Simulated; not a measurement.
# F4Ni2, CAM-B3LYP: a self-consistent calculation at fixed positions

Program: an electronic-structure code (development build), plane waves with its own PAW datasets. The cell is strained, with displaced atoms. It was generated, and needn't be a real material.

## Input

Lengths are in Å, energies in eV and positions fractional. Keys for the starting density, mixing and convergence are left out.

```yaml
crystal:
  lattice:
    - [4.795067, 0.009894, -0.011925]
    - [0.009894, 4.806597, 0.015856]
    - [-0.007909, 0.010515, 3.202246]
  atoms:
    - { symbol: F, position: [0.268985, 0.340872, 0.970599], spin: 0.0 }
    - { symbol: F, position: [0.213506, 0.805266, 0.578091], spin: 0.0 }
    - { symbol: F, position: [0.707761, 0.703876, 0.06437], spin: 0.0 }
    - { symbol: F, position: [0.754606, 0.208343, 0.456681], spin: 0.0 }
    - { symbol: Ni, position: [0.010877, 0.03329, 0.996936], spin: 2.0 }
    - { symbol: Ni, position: [0.538349, 0.505737, 0.586567], spin: -2.0 }
kpoints:
  mp_grid: { grid: [4, 4, 6], shift: [0, 0, 0] }
magnetization:
  spin_polarized: true
scf:
  occupations: { method: fermi_dirac }
hamiltonian:
  pseudopotentials: { kind: paw }
  xc: cam_b3lyp
basis:
  ecutwfc: 420
```

## Result

- Free energy: -14938.1602 eV per cell, -2489.6934 eV per atom (its zero depends on the PAW datasets)
- Energy extrapolated to zero smearing: -14938.1602 eV per cell
- Valence electrons: 64
- k-points at the start of the run: 52
- Spin: collinear
- Total spin moment of the cell: about 0.0 μB

Electrons near each atom are the smooth valence density's integral over a sphere (radii in Å: F 0.96, Ni 1.38). The spheres may overlap, only waves up to 11 Å⁻¹ are summed, and the values aren't ionic charges. The spin moments are the program's own, from other spheres that don't overlap.

| Atom | Electrons | Spin moment, μB |
|---|---|---|
| F 1 | 6.76 | -0.01 |
| F 2 | 6.73 | 0.04 |
| F 3 | 6.75 | -0.04 |
| F 4 | 6.78 | 0.01 |
| Ni 5 | 17.10 | 1.74 |
| Ni 6 | 17.59 | -1.70 |

Long-wave Fourier components of the smooth valence density, as its integral over the cell times exp(-iG·r), in electrons:

| h k l | d, Å | Re | Im |
|---|---|---|---|
| 0 1 0 | 4.806 | -1.83 | -2.04 |
| 1 0 0 | 4.795 | -0.42 | 2.59 |
| 1 1 0 | 3.402 | 29.0 | -6.40 |
| 1 -1 0 | 3.388 | 28.1 | -0.03 |
| 0 0 1 | 3.202 | 2.30 | 7.37 |
| 0 1 1 | 2.673 | 15.2 | -8.00 |
| 1 0 -1 | 2.669 | 15.0 | 0.74 |
| 1 0 1 | 2.657 | 25.1 | -9.62 |
| 0 1 -1 | 2.657 | 17.3 | 3.54 |
| 0 2 0 | 2.403 | 9.10 | -3.33 |
| 2 0 0 | 2.397 | 4.68 | -10.3 |
| 1 -1 -1 | 2.337 | 15.5 | 2.03 |
| 1 1 1 | 2.333 | -13.2 | 7.56 |
| 1 1 -1 | 2.330 | -14.7 | -8.27 |

This state isn't known to be the ground state.
